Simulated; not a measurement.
# Ta2O5, a composed functional: a self-consistent calculation at fixed positions

Program: an electronic-structure code (development build), plane waves with its own PAW datasets. The cell is strained, with displaced atoms. It was generated, and needn't be a real material.

## Input

Lengths are in Å, energies in eV and positions fractional. Keys for the starting density, mixing and convergence are left out.

```yaml
crystal:
  lattice:
    - [2.56832534, 2.31435028, -0.00031663]
    - [2.56690276, -2.31276844, 0.00075966]
    - [1.79626871, 0.00182706, -5.44943276]
  atoms:
    - { symbol: Ta, position: [0.22514417, 0.21962532, 0.72509835] }
    - { symbol: Ta, position: [0.78004995, 0.780818, 0.2683275] }
    - { symbol: O, position: [0.35495, 0.0279776, 0.07010875] }
    - { symbol: O, position: [0.97539621, 0.65358806, 0.93156628] }
    - { symbol: O, position: [0.77320324, 0.41620228, 0.66728908] }
    - { symbol: O, position: [0.58967433, 0.23934465, 0.31734202] }
    - { symbol: O, position: [0.19818947, 0.80258829, 0.50083193] }
kpoints:
  mp_grid: { grid: [5, 5, 4], shift: [0.0, 0.0, 0.0] }
magnetization:
  spin_polarized: false
scf:
  occupations: { method: tetrahedron }
  lower_state_search: "off"
hamiltonian:
  pseudopotentials: { kind: paw }
  xc:
    exchange: { pbe: { weight: 1.0, kappa: 0.797, mu: 0.1362 } }
    correlation: pbesol
basis:
  ecutwfc: 420
```

## Result

- Free energy: -22461.6831 eV per cell, -3208.8119 eV per atom (its zero depends on the PAW datasets)
- Valence electrons: 56
- k-points at the start of the run: 51
- Spin: not polarised

Electrons near each atom are the smooth valence density's integral over a sphere (radii in Å: Ta 1.40, O 0.95). The spheres may overlap, only waves up to 11 Å⁻¹ are summed, and the values aren't ionic charges.

| Atom | Electrons |
|---|---|
| Ta 1 | 12.20 |
| Ta 2 | 12.30 |
| O 3 | 5.78 |
| O 4 | 5.78 |
| O 5 | 6.03 |
| O 6 | 6.03 |
| O 7 | 5.85 |

Long-wave Fourier components of the smooth valence density, as its integral over the cell times exp(-iG·r), in electrons:

| h k l | d, Å | Re | Im |
|---|---|---|---|
| 0 0 1 | 5.450 | -3.13 | -0.33 |
| 1 0 0 | 3.357 | 2.44 | -0.34 |
| 0 1 0 | 3.356 | 2.47 | 0.47 |
| 1 0 1 | 3.182 | 10.8 | 5.78 |
| 0 1 1 | 3.179 | 10.9 | -5.14 |
| 0 0 2 | 2.725 | -6.30 | -1.03 |
| 1 0 -1 | 2.617 | -6.62 | -7.49 |
| 0 1 -1 | 2.617 | -5.47 | 7.57 |
| 1 1 1 | 2.542 | -1.67 | 0.34 |
| 1 1 0 | 2.439 | -7.50 | 0.15 |
| 1 0 2 | 2.382 | -1.32 | -6.87 |
| 0 1 2 | 2.381 | -2.37 | 7.12 |
| 1 -1 0 | 2.314 | -1.48 | -14.7 |
| 1 1 2 | 2.189 | -3.46 | 0.17 |

This state isn't known to be the ground state.
